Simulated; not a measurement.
# K2Al2Si2O8, PBE: a self-consistent calculation at fixed positions

Program: an electronic-structure code (development build), plane waves with its own PAW datasets. The cell is strained, with displaced atoms. It was generated, and needn't be a real material.

## Input

Lengths are in Å, energies in eV and positions fractional. Keys for the starting density, mixing and convergence are left out.

```yaml
crystal:
  lattice:
    - [2.433417, 4.388848, 0.019368]
    - [-2.597771, 4.483737, 0.077314]
    - [-0.097824, 0.094234, 8.805424]
  atoms:
    - { symbol: K, position: [0.998603, 0.000504, 0.254972] }
    - { symbol: K, position: [0.011561, 0.000504, 0.753872] }
    - { symbol: Al, position: [0.334238, 0.334119, 0.042181] }
    - { symbol: Al, position: [0.675222, 0.654365, 0.547075] }
    - { symbol: Si, position: [0.329996, 0.322739, 0.446526] }
    - { symbol: Si, position: [0.669399, 0.677651, 0.943727] }
    - { symbol: O, position: [0.623823, 0.383975, 0.008387] }
    - { symbol: O, position: [0.981987, 0.616732, 0.998135] }
    - { symbol: O, position: [0.356369, 0.024916, 0.998114] }
    - { symbol: O, position: [0.012112, 0.601678, 0.502396] }
    - { symbol: O, position: [0.606124, 0.380265, 0.500323] }
    - { symbol: O, position: [0.380331, 0.014089, 0.49248] }
    - { symbol: O, position: [0.324339, 0.332452, 0.260376] }
    - { symbol: O, position: [0.675806, 0.668383, 0.758365] }
kpoints:
  mp_grid: { grid: [4, 4, 2], shift: [0.5, 0.0, 0.5] }
magnetization:
  spin_polarized: false
scf:
  occupations: { method: fermi_dirac, width: 0.0419 }
  lower_state_search: "off"
hamiltonian:
  pseudopotentials: { kind: paw }
  xc: pbe
basis:
  ecutwfc: 420
```

## Result

- Free energy: -9978.4630 eV per cell, -712.7474 eV per atom (its zero depends on the PAW datasets)
- Energy extrapolated to zero smearing: -9978.4630 eV per cell
- Valence electrons: 80
- k-points at the start of the run: 16
- Spin: not polarised

Electrons near each atom are the smooth valence density's integral over a sphere (radii in Å: K 1.40, Al 1.40, Si 1.40, O 0.95). The spheres may overlap, only waves up to 11 Å⁻¹ are summed, and the values aren't ionic charges.

| Atom | Electrons |
|---|---|
| K 1 | 7.84 |
| K 2 | 7.84 |
| Al 3 | 5.51 |
| Al 4 | 4.98 |
| Si 5 | 7.86 |
| Si 6 | 6.96 |
| O 7 | 5.90 |
| O 8 | 6.04 |
| O 9 | 5.89 |
| O 10 | 6.00 |
| O 11 | 5.93 |
| O 12 | 6.00 |
| O 13 | 5.85 |
| O 14 | 5.87 |

Long-wave Fourier components of the smooth valence density, as the integral over the cell of the density times exp(-iG·r), in electrons:

| h k l | d, Å | Re | Im |
|---|---|---|---|
| 0 0 1 | 8.802 | -0.14 | -0.27 |
| 0 1 0 | 4.445 | -0.78 | -1.94 |
| 1 1 0 | 4.433 | -2.17 | -0.53 |
| 0 0 2 | 4.401 | 13.5 | 3.19 |
| 1 0 0 | 4.306 | 0.67 | -1.01 |
| 0 1 1 | 4.016 | -10.8 | 1.73 |
| 1 1 1 | 3.993 | 10.5 | -3.15 |
| 1 1 -1 | 3.926 | -10.5 | -2.54 |
| 0 1 -1 | 3.921 | 11.1 | 1.91 |
| 1 0 -1 | 3.881 | 11.1 | 1.99 |
| 1 0 1 | 3.854 | -9.29 | 2.88 |
| 0 1 2 | 3.175 | -12.3 | -0.87 |
| 1 1 2 | 3.157 | -11.6 | -1.13 |
| 1 0 -2 | 3.091 | -12.1 | 0.09 |

This state isn't known to be the ground state.
